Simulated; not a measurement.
# BeAs, a composed functional: a self-consistent calculation at fixed positions

Program: an electronic-structure code (development build), plane waves with its own PAW datasets. The cell is a crystal's, with a point defect. It was generated, and needn't be a real material.

## Input

Lengths are in Å, energies in eV and positions fractional. Keys for the starting density, mixing and convergence are left out.

```yaml
crystal:
  lattice:
    - [-0.008025, 2.41999, 2.42429]
    - [2.414344, -7.0e-05, 2.416335]
    - [2.422098, 2.419789, -0.007824]
  atoms:
    - { symbol: Be, position: [0.029578, 0.937541, 0.018616] }
    - { symbol: As, position: [0.17491, 0.253604, 0.285112] }
kpoints:
  mp_grid: { grid: [6, 6, 6], shift: [0.5, 0.0, 0.5] }
magnetization:
  spin_polarized: false
scf:
  occupations: { method: fermi_dirac }
  lower_state_search: "off"
hamiltonian:
  pseudopotentials: { kind: paw }
  xc:
    exchange: { pbe: { weight: 1.0, kappa: 1.192, mu: 0.233 } }
    correlation: lda
basis:
  ecutwfc: 420
```

## Result

- Free energy: -4999.8705 eV per cell, -2499.9352 eV per atom (its zero depends on the PAW datasets)
- Energy extrapolated to zero smearing: -4999.8542 eV per cell
- Valence electrons: 17
- k-points at the start of the run: 108
- Spin: not polarised

Electrons near each atom are the smooth valence density's integral over a sphere (radii in Å: Be 1.31, As 1.40). The spheres may overlap, only waves up to 11 Å⁻¹ are summed, and the values aren't ionic charges.

| Atom | Electrons |
|---|---|
| Be 1 | 2.87 |
| As 2 | 14.48 |

Long-wave Fourier components of the smooth valence density, as its integral over the cell times exp(-iG·r), in electrons:

| h k l | d, Å | Re | Im |
|---|---|---|---|
| 1 0 0 | 2.803 | 5.00 | -8.77 |
| 0 0 1 | 2.803 | -1.56 | -9.48 |
| 0 1 0 | 2.791 | 0.26 | -9.37 |
| 1 1 1 | 2.791 | -1.63 | 9.41 |
| 1 1 0 | 2.424 | -7.42 | -3.67 |
| 0 1 1 | 2.422 | -8.03 | 2.19 |
| 1 0 1 | 2.420 | -8.02 | -2.27 |
| 1 0 -1 | 1.719 | 4.72 | 3.89 |
| 2 1 1 | 1.713 | 4.67 | 3.90 |
| 0 1 -1 | 1.713 | 5.75 | 1.13 |
| 1 -1 0 | 1.712 | 5.31 | 2.85 |
| 1 1 2 | 1.712 | 5.94 | 0.05 |
| 1 2 1 | 1.708 | 5.71 | 1.17 |
| 2 1 0 | 1.464 | -3.97 | 2.93 |

This state isn't known to be the ground state.
